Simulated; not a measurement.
# Dy4Au4, PBE: a self-consistent calculation at fixed positions

Program: an electronic-structure code (development build), plane waves with its own PAW datasets. The cell is strained, with displaced atoms. It was generated, and needn't be a real material.

## Input

Lengths are in Å, energies in eV and positions fractional. Keys for the starting density, mixing and convergence are left out.

```yaml
crystal:
  lattice:
    - [7.15721, 0.003712, -0.010729]
    - [0.003712, 7.064842, -0.020212]
    - [-0.005365, -0.010106, 3.520035]
  atoms:
    - { symbol: Dy, position: [0.242832, 0.250587, 0.496607] }
    - { symbol: Dy, position: [0.245157, 0.75388, 0.500695] }
    - { symbol: Dy, position: [0.749136, 0.253173, 0.495973] }
    - { symbol: Dy, position: [0.749493, 0.747357, 0.495013] }
    - { symbol: Au, position: [0.006122, 0.001629, 0.003277] }
    - { symbol: Au, position: [0.998565, 0.49759, 0.994773] }
    - { symbol: Au, position: [0.500774, 0.997254, 0.007163] }
    - { symbol: Au, position: [0.504026, 0.506477, 0.977151] }
kpoints:
  mp_grid: { grid: [3, 3, 5], shift: [0.0, 0.0, 0.5] }
magnetization:
  spin_polarized: false
scf:
  occupations: { method: fermi_dirac }
  lower_state_search: "off"
hamiltonian:
  pseudopotentials: { kind: paw }
  xc: pbe
basis:
  ecutwfc: 420
```

## Result

- Free energy: -95011.4071 eV per cell, -11876.4259 eV per atom (its zero depends on the PAW datasets)
- Energy extrapolated to zero smearing: -95009.8768 eV per cell
- Valence electrons: 156
- k-points at the start of the run: 23
- Spin: not polarised

Electrons near each atom are the smooth valence density's integral over a sphere (radii in Å: Dy 1.40, Au 1.40). The spheres may overlap, only waves up to 11 Å⁻¹ are summed, and the values aren't ionic charges.

| Atom | Electrons |
|---|---|
| Dy 1 | 17.96 |
| Dy 2 | 17.97 |
| Dy 3 | 17.96 |
| Dy 4 | 17.97 |
| Au 5 | 17.94 |
| Au 6 | 17.94 |
| Au 7 | 17.92 |
| Au 8 | 17.92 |

Long-wave Fourier components of the smooth valence density, as its integral over the cell times exp(-iG·r), in electrons:

| h k l | d, Å | Re | Im |
|---|---|---|---|
| 1 0 0 | 7.157 | 1.20 | 0.04 |
| 0 1 0 | 7.065 | -0.27 | 0.56 |
| 1 1 0 | 5.030 | -0.03 | -3.56 |
| 1 -1 0 | 5.025 | 0.01 | -0.50 |
| 2 0 0 | 3.579 | -2.92 | -4.01 |
| 0 2 0 | 3.532 | -3.00 | 0.39 |
| 0 0 1 | 3.520 | -3.13 | 0.44 |
| 2 1 0 | 3.194 | -0.22 | -0.31 |
| 2 -1 0 | 3.191 | 0.63 | -1.06 |
| 1 2 0 | 3.169 | -0.20 | 0.71 |
| 1 -2 0 | 3.166 | -1.51 | -0.73 |
| 1 0 -1 | 3.162 | -1.23 | 1.06 |
| 0 1 -1 | 3.158 | 0.65 | 3.35 |
| 1 0 1 | 3.155 | -0.29 | -1.07 |

This state isn't known to be the ground state.
